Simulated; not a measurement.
# NdBaFe2O5, PBE: a self-consistent calculation at fixed positions

Program: an electronic-structure code (development build), plane waves with its own PAW datasets. The cell matches entry 4113939 of the Crystallography Open Database, at 1.035 times its volume per atom.

## Input

Lengths are in Å, energies in eV and positions fractional. Keys for the starting density, mixing and convergence are left out.

```yaml
crystal:
  lattice:
    - [4.019705, 0.0, 0.0]
    - [0.0, 4.01483, 0.0]
    - [0.0, 0.0, 7.755716]
  atoms:
    - { symbol: Nd, position: [0.0, 0.0, 0.5] }
    - { symbol: Ba, position: [0.0, 0.0, 0.0] }
    - { symbol: Fe, position: [0.5, 0.5, 0.2578] }
    - { symbol: Fe, position: [0.5, 0.5, 0.7422] }
    - { symbol: O, position: [0.5, 0.5, 0.0] }
    - { symbol: O, position: [0.5, 0.0, 0.3048] }
    - { symbol: O, position: [0.5, 0.0, 0.6952] }
    - { symbol: O, position: [0.0, 0.5, 0.3047] }
    - { symbol: O, position: [0.0, 0.5, 0.6953] }
kpoints:
  mp_grid: { grid: [5, 5, 3], shift: [0.0, 0.0, 0.5] }
magnetization:
  spin_polarized: false
scf:
  occupations: { method: fermi_dirac }
  lower_state_search: "off"
hamiltonian:
  pseudopotentials: { kind: paw }
  xc: pbe
basis:
  ecutwfc: 420
```

## Result

- Free energy: -25082.2450 eV per cell, -2786.9161 eV per atom (its zero depends on the PAW datasets)
- Energy extrapolated to zero smearing: -25081.8252 eV per cell
- Valence electrons: 86
- k-points at the start of the run: 18
- Spin: not polarised

Electrons near each atom are the smooth valence density's integral over a sphere (radii in Å: Nd 1.40, Ba 1.40, Fe 1.40, O 0.95). The spheres may overlap, only waves up to 11 Å⁻¹ are summed, and the values aren't ionic charges.

| Atom | Electrons |
|---|---|
| Nd 1 | 11.44 |
| Ba 2 | 7.35 |
| Fe 3 | 15.86 |
| Fe 4 | 15.86 |
| O 5 | 5.60 |
| O 6 | 5.61 |
| O 7 | 5.61 |
| O 8 | 5.61 |
| O 9 | 5.61 |

Long-wave Fourier components of the smooth valence density, as the integral over the cell of the density times exp(-iG·r), in electrons:

| h k l | d, Å | Re | Im |
|---|---|---|---|
| 0 0 1 | 7.756 | -7.40 | 0.00 |
| 1 0 0 | 4.020 | -17.1 | 0.00 |
| 0 1 0 | 4.015 | -17.1 | 0.00 |
| 0 0 2 | 3.878 | -22.5 | 0.00 |
| 1 0 1 | 3.569 | -7.14 | 0.00 |
| 1 0 -1 | 3.569 | -7.14 | 0.00 |
| 0 1 1 | 3.565 | -7.15 | 0.00 |
| 0 1 -1 | 3.565 | -7.15 | 0.00 |
| 1 1 0 | 2.841 | 18.2 | 0.00 |
| 1 -1 0 | 2.841 | 18.2 | 0.00 |
| 1 0 2 | 2.791 | 26.3 | 0.00 |
| 1 0 -2 | 2.791 | 26.3 | 0.00 |
| 0 1 2 | 2.789 | 26.3 | 0.00 |
| 0 1 -2 | 2.789 | 26.3 | 0.00 |

This state isn't known to be the ground state. Spin polarisation was switched off, and a magnetic state may lie much lower.
